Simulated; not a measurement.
# Mn2Tb2Sn2, r2SCAN: a self-consistent calculation at fixed positions

Program: an electronic-structure code (development build), plane waves with its own PAW datasets. The cell is a known structure type with other elements put in, at an estimated volume. It was generated, and needn't be a real material.

## Input

Lengths are in Å, energies in eV and positions fractional. Keys for the starting density, mixing and convergence are left out.

```yaml
crystal:
  lattice:
    - [4.584654, 0.0, 0.0]
    - [0.0, 4.584654, 0.0]
    - [0.0, 0.0, 7.631231]
  atoms:
    - { symbol: Mn, position: [0.75, 0.25, 0.5] }
    - { symbol: Mn, position: [0.25, 0.75, 0.5] }
    - { symbol: Tb, position: [0.25, 0.25, 0.1702] }
    - { symbol: Tb, position: [0.75, 0.75, 0.8298] }
    - { symbol: Sn, position: [0.25, 0.25, 0.7145] }
    - { symbol: Sn, position: [0.75, 0.75, 0.2855] }
kpoints:
  mp_grid: { grid: [4, 4, 3], shift: [0.5, 0.5, 0.5] }
magnetization:
  spin_polarized: false
scf:
  occupations: { method: fermi_dirac, width: 0.0143 }
hamiltonian:
  pseudopotentials: { kind: paw }
  xc: r2scan
basis:
  ecutwfc: 500
```

## Result

- Free energy: -39785.7200 eV per cell, -6630.9533 eV per atom (its zero depends on the PAW datasets)
- Energy extrapolated to zero smearing: -39785.7108 eV per cell
- Valence electrons: 96
- k-points at the start of the run: 24 (the crystal's symmetry wasn't imposed)
- Spin: not polarised

Electrons near each atom are the smooth valence density's integral over a sphere (radii in Å: Mn 1.40, Tb 1.40, Sn 1.40). The spheres may overlap, only waves up to 11 Å⁻¹ are summed, and the values aren't ionic charges.

| Atom | Electrons |
|---|---|
| Mn 1 | 14.13 |
| Mn 2 | 14.13 |
| Tb 3 | 16.66 |
| Tb 4 | 16.66 |
| Sn 5 | 12.34 |
| Sn 6 | 12.34 |

Long-wave Fourier components of the smooth valence density, as its integral over the cell times exp(-iG·r), in electrons:

| h k l | d, Å | Re | Im |
|---|---|---|---|
| 0 0 1 | 7.631 | -17.4 | 0.00 |
| 0 1 1 | 3.930 | -4.62 | 0.00 |
| 0 1 -1 | 3.930 | 4.62 | 0.00 |
| 1 0 1 | 3.930 | -4.59 | 0.00 |
| 1 0 -1 | 3.930 | 4.59 | 0.00 |
| 0 0 2 | 3.816 | -8.81 | 0.00 |
| 1 1 0 | 3.242 | -20.2 | 0.00 |
| 1 -1 0 | 3.242 | 20.2 | 0.00 |
| 1 1 1 | 2.984 | -28.2 | 0.00 |
| 1 1 -1 | 2.984 | -28.2 | 0.00 |
| 1 -1 1 | 2.984 | 28.2 | 0.00 |
| 1 -1 -1 | 2.984 | 28.2 | 0.00 |
| 0 1 2 | 2.933 | -25.9 | 0.00 |
| 0 1 -2 | 2.933 | 25.9 | 0.00 |

This state isn't known to be the ground state.
